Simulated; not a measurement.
# ScF6Cs2, PBE: a self-consistent calculation at fixed positions

Program: an electronic-structure code (development build), plane waves with its own PAW datasets. The cell is a known structure type with other elements put in, at an estimated volume. It was generated, and needn't be a real material.

## Input

Lengths are in Å, energies in eV and positions fractional. Keys for the starting density, mixing and convergence are left out.

```yaml
crystal:
  lattice:
    - [3.195522, 5.534804, 0.0]
    - [-3.195522, 5.534804, 0.0]
    - [0.0, 0.0, 4.995184]
  atoms:
    - { symbol: Sc, position: [0.0, 0.0, 0.0] }
    - { symbol: F, position: [0.16, 0.68, 0.198] }
    - { symbol: F, position: [0.16, 0.16, 0.198] }
    - { symbol: F, position: [0.68, 0.16, 0.198] }
    - { symbol: F, position: [0.84, 0.32, 0.802] }
    - { symbol: F, position: [0.32, 0.84, 0.802] }
    - { symbol: F, position: [0.84, 0.84, 0.802] }
    - { symbol: Cs, position: [0.3333, 0.3334, 0.692] }
    - { symbol: Cs, position: [0.6667, 0.6666, 0.308] }
kpoints:
  mp_grid: { grid: [3, 3, 4], shift: [0.0, 0.0, 0.0] }
magnetization:
  spin_polarized: false
scf:
  occupations: { method: fermi_dirac, width: 0.0124 }
  lower_state_search: "off"
hamiltonian:
  pseudopotentials: { kind: paw }
  xc: pbe
basis:
  ecutwfc: 420
```

## Result

- Free energy: -18337.5402 eV per cell, -2037.5045 eV per atom (its zero depends on the PAW datasets)
- Energy extrapolated to zero smearing: -18337.5309 eV per cell
- Valence electrons: 71
- k-points at the start of the run: 14
- Spin: not polarised

Electrons near each atom are the smooth valence density's integral over a sphere (radii in Å: Sc 1.40, F 0.96, Cs 1.40). The spheres may overlap, only waves up to 11 Å⁻¹ are summed, and the values aren't ionic charges.

| Atom | Electrons |
|---|---|
| Sc 1 | 10.14 |
| F 2 | 6.64 |
| F 3 | 6.64 |
| F 4 | 6.64 |
| F 5 | 6.64 |
| F 6 | 6.64 |
| F 7 | 6.64 |
| Cs 8 | 6.70 |
| Cs 9 | 6.70 |

Long-wave Fourier components of the smooth valence density, as its integral over the cell times exp(-iG·r), in electrons:

| h k l | d, Å | Re | Im |
|---|---|---|---|
| 0 1 0 | 5.535 | 11.0 | 0.00 |
| 1 0 0 | 5.535 | 11.1 | 0.00 |
| 1 1 0 | 5.535 | 11.1 | 0.00 |
| 0 0 1 | 4.995 | 16.9 | 0.00 |
| 0 1 1 | 3.708 | 9.19 | 0.00 |
| 0 1 -1 | 3.708 | 13.3 | 0.00 |
| 1 0 1 | 3.708 | 9.20 | 0.00 |
| 1 0 -1 | 3.708 | 13.3 | 0.00 |
| 1 1 1 | 3.708 | 13.3 | 0.00 |
| 1 1 -1 | 3.708 | 9.20 | 0.00 |
| 1 -1 0 | 3.196 | 2.15 | 0.00 |
| 1 2 0 | 3.196 | 2.15 | 0.00 |
| 2 1 0 | 3.196 | 2.15 | 0.00 |
| 0 2 0 | 2.767 | -12.3 | 0.00 |

This state isn't known to be the ground state.
